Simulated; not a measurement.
# Se2Sc2, a composed functional: a self-consistent calculation at fixed positions

Program: an electronic-structure code (development build), plane waves with its own PAW datasets. The cell is a known structure type with other elements put in, at an estimated volume, with no exact symmetry. It was generated, and needn't be a real material.

## Input

Lengths are in Å, energies in eV and positions fractional. Keys for the starting density, mixing and convergence are left out.

```yaml
crystal:
  lattice:
    - [-2.67104182, -0.0124881, 2.67049416]
    - [2.65112492, 0.04669676, 2.65057726]
    - [0.05918588, 5.46528735, 0.03420866]
  atoms:
    - { symbol: Se, position: [0.006111, 0.049319, 0.488953] }
    - { symbol: Se, position: [0.518021, 0.578345, 0.982673] }
    - { symbol: Sc, position: [0.96267, 0.030972, 0.023198] }
    - { symbol: Sc, position: [0.532024, 0.494937, 0.492246] }
kpoints:
  mp_grid: { grid: [5, 5, 4], shift: [0.5, 0.0, 0.0] }
magnetization:
  spin_polarized: false
scf:
  occupations: { method: fermi_dirac }
  lower_state_search: "off"
hamiltonian:
  pseudopotentials: { kind: paw }
  xc:
    exchange: { pbe: { weight: 1.0, kappa: 0.513, mu: 0.2671 } }
    correlation: { pbe: { weight: 1.0, beta: 0.0481 } }
basis:
  ecutwfc: 420
```

## Result

- Free energy: -15277.4653 eV per cell, -3819.3663 eV per atom (its zero depends on the PAW datasets)
- Energy extrapolated to zero smearing: -15277.4221 eV per cell
- Valence electrons: 54
- k-points at the start of the run: 51
- Spin: not polarised

Electrons near each atom are the smooth valence density's integral over a sphere (radii in Å: Se 1.40, Sc 1.40). The spheres may overlap, only waves up to 11 Å⁻¹ are summed, and the values aren't ionic charges.

| Atom | Electrons |
|---|---|
| Se 1 | 15.40 |
| Se 2 | 15.39 |
| Sc 3 | 9.81 |
| Sc 4 | 9.76 |

Long-wave Fourier components of the smooth valence density, as the integral over the cell of the density times exp(-iG·r), in electrons:

| h k l | d, Å | Re | Im |
|---|---|---|---|
| 0 0 1 | 5.464 | -0.13 | -1.22 |
| 1 0 0 | 3.777 | 0.02 | 4.24 |
| 0 1 0 | 3.748 | 0.75 | 0.38 |
| 0 1 1 | 3.127 | -8.58 | 5.25 |
| 1 0 -1 | 3.116 | -9.64 | 4.54 |
| 1 0 1 | 3.098 | -9.38 | -0.72 |
| 0 1 -1 | 3.056 | -6.48 | 10.0 |
| 0 0 2 | 2.732 | 31.6 | 2.49 |
| 1 -1 0 | 2.660 | 29.7 | 7.45 |
| 1 1 0 | 2.660 | 29.0 | -9.84 |
| 1 -1 -1 | 2.413 | -0.75 | 4.88 |
| 1 1 1 | 2.404 | -0.79 | -1.80 |
| 1 1 -1 | 2.380 | -1.44 | -0.22 |
| 1 -1 1 | 2.372 | -0.64 | 3.55 |

This state isn't known to be the ground state.
